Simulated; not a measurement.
# Al2Th, a composed functional: a self-consistent calculation at fixed positions

Program: an electronic-structure code (development build), plane waves with its own PAW datasets. The cell matches entry 2310353 of the Crystallography Open Database, at 1.037 times its volume per atom.

## Input

Lengths are in Å, energies in eV and positions fractional. Keys for the starting density, mixing and convergence are left out.

```yaml
crystal:
  lattice:
    - [4.440905, 0.0, 0.0]
    - [-2.220453, 3.845937, 0.0]
    - [0.0, 0.0, 4.21218]
  atoms:
    - { symbol: Al, position: [0.3333, 0.6667, 0.5] }
    - { symbol: Al, position: [0.6666, 0.3333, 0.5] }
    - { symbol: Th, position: [0.0, 0.0, 0.0] }
kpoints:
  mp_grid: { grid: [3, 3, 3], shift: [0, 0, 0] }
magnetization:
  spin_polarized: false
scf:
  occupations: { method: fermi_dirac }
hamiltonian:
  pseudopotentials: { kind: paw }
  xc:
    exchange: pbe
    correlation: pbe
    exx: { coeff: 0.323, omega: 0.259 }
basis:
  ecutwfc: 420
```

## Result

The hybrid ran on the mesh above. Its free energy and density were then corrected to a 5×5×4 mesh, by adding the change that a PBE run showed between the two meshes.

- Free energy: -14314.3151 eV per cell, -4771.4384 eV per atom (its zero depends on the PAW datasets)
- Valence electrons: 18
- k-points at the start of the run: 8
- Spin: not polarised

Electrons near each atom are the smooth valence density's integral over a sphere (radii in Å: Al 1.40, Th 1.40). The spheres may overlap, only waves up to 11 Å⁻¹ are summed, and the values aren't ionic charges.

| Atom | Electrons |
|---|---|
| Al 1 | 2.21 |
| Al 2 | 2.21 |
| Th 3 | 8.39 |

Long-wave Fourier components of the smooth valence density, as its integral over the cell times exp(-iG·r), in electrons:

| h k l | d, Å | Re | Im |
|---|---|---|---|
| 0 0 1 | 4.212 | 3.74 | 0.00 |
| 0 1 0 | 3.846 | 4.51 | 0.00 |
| 1 0 0 | 3.846 | 4.51 | 0.00 |
| 1 -1 0 | 3.846 | 4.51 | 0.00 |
| 0 1 1 | 2.840 | 3.59 | 0.00 |
| 0 1 -1 | 2.840 | 3.59 | 0.00 |
| 1 0 1 | 2.840 | 3.60 | 0.00 |
| 1 0 -1 | 2.840 | 3.60 | 0.00 |
| 1 -1 1 | 2.840 | 3.60 | 0.00 |
| 1 -1 -1 | 2.840 | 3.60 | 0.00 |
| 1 1 0 | 2.220 | 1.49 | 0.00 |
| 1 -2 0 | 2.220 | 1.49 | 0.00 |
| 2 -1 0 | 2.220 | 1.49 | 0.00 |
| 0 0 2 | 2.106 | 1.14 | 0.00 |

This state isn't known to be the ground state.
